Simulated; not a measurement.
# LiNiF6, PBEsol +U with spin-orbit coupling: a self-consistent calculation at fixed positions

Program: an electronic-structure code (development build), plane waves with its own PAW datasets. The cell is a known structure type with other elements put in, then strained and with its atoms displaced. It was generated, and needn't be a real material.

## Input

Lengths are in Å, energies in eV and positions fractional. Keys for the starting density, mixing and convergence are left out.

```yaml
crystal:
  lattice:
    - [2.558862, 4.377994, 0.094391]
    - [-2.531534, 4.362217, 0.111446]
    - [-0.024464, -2.806414, 4.49929]
  atoms:
    - { symbol: Li, position: [0.449104, 0.533481, 0.491458] }
    - { symbol: Ni, position: [0.038418, 0.010197, 0.018216], spin: 2, spin_axis: [0.50452, 0.8632, 0.01861] }
    - { symbol: F, position: [0.220153, 0.858979, 0.735177] }
    - { symbol: F, position: [0.602968, 0.225707, 0.725501] }
    - { symbol: F, position: [0.915546, 0.654303, 0.792826] }
    - { symbol: F, position: [0.701201, 0.15438, 0.2323] }
    - { symbol: F, position: [0.339585, 0.763089, 0.235101] }
    - { symbol: F, position: [0.182209, 0.316461, 0.253862] }
kpoints:
  mp_grid: { grid: [4, 4, 4], shift: [0.0, 0.5, 0.0] }
magnetization:
  noncollinear: true
  spin_orbit: true
scf:
  occupations: { method: cold, width: 0.0545 }
hamiltonian:
  pseudopotentials: { kind: paw_fr }
  xc: pbesol
  hubbard:
    projectors: all-electron-ortho-atomic
    sites: [{ species: Ni, l: d, u_eff: 6.67 }]
basis:
  ecutwfc: 420
```

## Result

- Free energy: -10801.7497 eV per cell, -1350.2187 eV per atom (its zero depends on the PAW datasets)
- Energy extrapolated to zero smearing: -10801.7500 eV per cell
- Valence electrons: 63
- k-points at the start of the run: 64
- Spin: spinor wavefunctions
- Total spin moment of the cell: about (-0.5, -0.9, 0.1) μB

Electrons near each atom are the smooth valence density's integral over a sphere (radii in Å: Li 1.40, Ni 1.38, F 0.96). The spheres may overlap, only waves up to 11 Å⁻¹ are summed, and the values aren't ionic charges. The spin moments are the program's own, under a smooth weight round each atom that overlaps its neighbours', so an atom can show some of a neighbour's spin and they needn't add up to the total.

| Atom | Electrons | Spin moment (x, y, z), μB |
|---|---|---|
| Li 1 | 3.97 | -0.03, -0.06, 0.01 |
| Ni 2 | 18.72 | 0.42, 0.72, -0.06 |
| F 3 | 6.63 | -0.06, -0.12, 0.01 |
| F 4 | 6.46 | -0.22, -0.39, 0.04 |
| F 5 | 6.51 | -0.15, -0.28, 0.02 |
| F 6 | 6.47 | -0.23, -0.38, 0.04 |
| F 7 | 6.65 | -0.05, -0.09, 0.01 |
| F 8 | 6.64 | -0.07, -0.13, 0.01 |

Eigenvalues of the Hubbard occupation matrices (spin and orbital together):

- Ni 2 3d: 0.22 0.29 0.67 0.82 0.99 1.00 1.00 1.00 1.00 1.00

Long-wave Fourier components of the smooth valence density, as its integral over the cell times exp(-iG·r), in electrons:

| h k l | d, Å | Re | Im |
|---|---|---|---|
| 0 0 1 | 4.564 | 14.3 | -2.13 |
| 1 0 0 | 4.220 | 11.5 | -8.54 |
| 0 1 0 | 4.213 | 15.7 | -1.24 |
| 1 1 -1 | 4.105 | 14.9 | -3.03 |
| 1 1 0 | 3.762 | 20.9 | 1.84 |
| 1 0 -1 | 3.678 | 22.9 | -4.04 |
| 0 1 -1 | 3.644 | 23.1 | 2.09 |
| 0 1 1 | 2.738 | 6.62 | -0.80 |
| 1 0 1 | 2.728 | 10.0 | 0.44 |
| 1 1 -2 | 2.635 | 9.35 | 0.14 |
| 1 -1 0 | 2.545 | 0.81 | -5.91 |
| 2 1 -1 | 2.534 | -0.10 | -4.58 |
| 1 2 -1 | 2.520 | 1.22 | -4.06 |
| 1 1 1 | 2.371 | 5.08 | -4.45 |

This state isn't known to be the ground state.
